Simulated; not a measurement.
# Ba2PbO6Cr, a composed functional: a self-consistent calculation at fixed positions

Program: an electronic-structure code (development build), plane waves with its own PAW datasets. The cell is a known structure type with other elements put in, at an estimated volume. It was generated, and needn't be a real material.

## Input

Lengths are in Å, energies in eV and positions fractional. Keys for the starting density, mixing and convergence are left out.

```yaml
crystal:
  lattice:
    - [0.0, 4.13639225, 4.13639225]
    - [4.13639225, 0.0, 4.13639225]
    - [4.13639225, 4.13639225, 0.0]
  atoms:
    - { symbol: Ba, position: [0.25, 0.25, 0.25] }
    - { symbol: Ba, position: [0.75, 0.75, 0.75] }
    - { symbol: Pb, position: [0.0, 0.0, 0.0] }
    - { symbol: O, position: [0.7575, 0.2425, 0.2425] }
    - { symbol: O, position: [0.2425, 0.7575, 0.2425] }
    - { symbol: O, position: [0.2425, 0.7575, 0.7575] }
    - { symbol: O, position: [0.7575, 0.2425, 0.7575] }
    - { symbol: O, position: [0.2425, 0.2425, 0.7575] }
    - { symbol: O, position: [0.7575, 0.7575, 0.2425] }
    - { symbol: Cr, position: [0.5, 0.5, 0.5] }
kpoints:
  mp_grid: { grid: [4, 4, 4], shift: [0.0, 0.0, 0.0] }
magnetization:
  spin_polarized: false
scf:
  occupations: { method: fermi_dirac }
  lower_state_search: "off"
hamiltonian:
  pseudopotentials: { kind: paw }
  xc:
    exchange: { pbe: { weight: 1.0, kappa: 0.956, mu: 0.1913 } }
    correlation: lyp
basis:
  ecutwfc: 420
```

## Result

- Free energy: -30454.3783 eV per cell, -3045.4378 eV per atom (its zero depends on the PAW datasets)
- Energy extrapolated to zero smearing: -30454.2155 eV per cell
- Valence electrons: 84
- k-points at the start of the run: 8
- Spin: not polarised

Electrons near each atom are the smooth valence density's integral over a sphere (radii in Å: Ba 1.40, Pb 1.40, O 0.95, Cr 1.40). The spheres may overlap, only waves up to 11 Å⁻¹ are summed, and the values aren't ionic charges.

| Atom | Electrons |
|---|---|
| Ba 1 | 7.39 |
| Ba 2 | 7.39 |
| Pb 3 | 12.95 |
| O 4 | 5.69 |
| O 5 | 5.69 |
| O 6 | 5.69 |
| O 7 | 5.69 |
| O 8 | 5.69 |
| O 9 | 5.69 |
| Cr 10 | 13.18 |

Long-wave Fourier components of the smooth valence density, as its integral over the cell times exp(-iG·r), in electrons:

| h k l | d, Å | Re | Im |
|---|---|---|---|
| 0 0 1 | 4.776 | 0.46 | 0.00 |
| 0 1 0 | 4.776 | 0.46 | 0.00 |
| 1 0 0 | 4.776 | 0.46 | 0.00 |
| 1 1 1 | 4.776 | 0.46 | 0.00 |
| 0 1 1 | 4.136 | 20.1 | 0.00 |
| 1 0 1 | 4.136 | 20.1 | 0.00 |
| 1 1 0 | 4.136 | 20.1 | 0.00 |
| 0 1 -1 | 2.925 | 14.0 | 0.00 |
| 1 0 -1 | 2.925 | 14.0 | 0.00 |
| 1 1 2 | 2.925 | 14.0 | 0.00 |
| 1 2 1 | 2.925 | 14.0 | 0.00 |
| 1 -1 0 | 2.925 | 14.0 | 0.00 |
| 2 1 1 | 2.925 | 14.0 | 0.00 |
| 0 1 2 | 2.494 | -2.36 | 0.00 |

This state isn't known to be the ground state.
